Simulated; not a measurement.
# NaCrS2, LDA with spin-orbit coupling: a self-consistent calculation at fixed positions

Program: an electronic-structure code (development build), plane waves with its own PAW datasets. The cell is a known structure type with other elements put in, at an estimated volume. It was generated, and needn't be a real material.

## Input

Lengths are in Å, energies in eV and positions fractional. Keys for the starting density, mixing and convergence are left out.

```yaml
crystal:
  lattice:
    - [1.78423706, 3.09038349, 0.0]
    - [-1.78423706, 3.09038349, 0.0]
    - [0.0, -2.06025566, 6.44957542]
  atoms:
    - { symbol: Na, position: [0.5, 0.5, 0.5] }
    - { symbol: Cr, position: [0.0, 0.0, 0.0], spin: 3, spin_axis: [0.5, 0.86603, 0.0] }
    - { symbol: S, position: [0.2655, 0.2655, 0.7965] }
    - { symbol: S, position: [0.7345, 0.7345, 0.2035] }
kpoints:
  mp_grid: { grid: [6, 6, 3], shift: [0.0, 0.0, 0.5] }
magnetization:
  noncollinear: true
  spin_orbit: true
scf:
  occupations: { method: fermi_dirac }
hamiltonian:
  pseudopotentials: { kind: paw_fr }
  xc: lda
basis:
  ecutwfc: 420
```

## Result

- Free energy: -6532.3684 eV per cell, -1633.0921 eV per atom (its zero depends on the PAW datasets)
- Energy extrapolated to zero smearing: -6532.3667 eV per cell
- Valence electrons: 35
- k-points at the start of the run: 56
- Spin: spinor wavefunctions
- Total spin moment of the cell: about (1.5, 2.6, 0.0) μB

Electrons near each atom are the smooth valence density's integral over a sphere (radii in Å: Na 1.40, Cr 1.40, S 1.32). The spheres may overlap, only waves up to 11 Å⁻¹ are summed, and the values aren't ionic charges. The spin moments are the program's own, under a smooth weight round each atom that overlaps its neighbours', so an atom can show some of a neighbour's spin and they needn't add up to the total.

| Atom | Electrons | Spin moment (x, y, z), μB |
|---|---|---|
| Na 1 | 8.35 | 0.00, 0.00, 0.00 |
| Cr 2 | 13.35 | 1.32, 2.29, 0.00 |
| S 3 | 5.38 | 0.01, 0.02, 0.00 |
| S 4 | 5.38 | 0.01, 0.02, 0.00 |

Long-wave Fourier components of the smooth valence density, as its integral over the cell times exp(-iG·r), in electrons:

| h k l | d, Å | Re | Im |
|---|---|---|---|
| 0 0 1 | 6.450 | 7.32 | 0.00 |
| 0 0 2 | 3.225 | 11.6 | 0.00 |
| 0 1 0 | 3.052 | 2.23 | 0.00 |
| 1 0 0 | 3.052 | 2.23 | 0.00 |
| 1 1 -1 | 3.052 | 2.23 | 0.00 |
| 0 1 -1 | 2.944 | 10.8 | 0.00 |
| 1 0 -1 | 2.944 | 10.8 | 0.00 |
| 1 1 0 | 2.944 | 10.8 | 0.00 |
| 0 1 1 | 2.604 | 18.3 | 0.00 |
| 1 0 1 | 2.604 | 18.3 | 0.00 |
| 1 1 -2 | 2.604 | 18.3 | 0.00 |
| 0 1 -2 | 2.415 | 0.43 | 0.00 |
| 1 0 -2 | 2.415 | 0.43 | 0.00 |
| 1 1 1 | 2.415 | 0.43 | 0.00 |

This state isn't known to be the ground state.
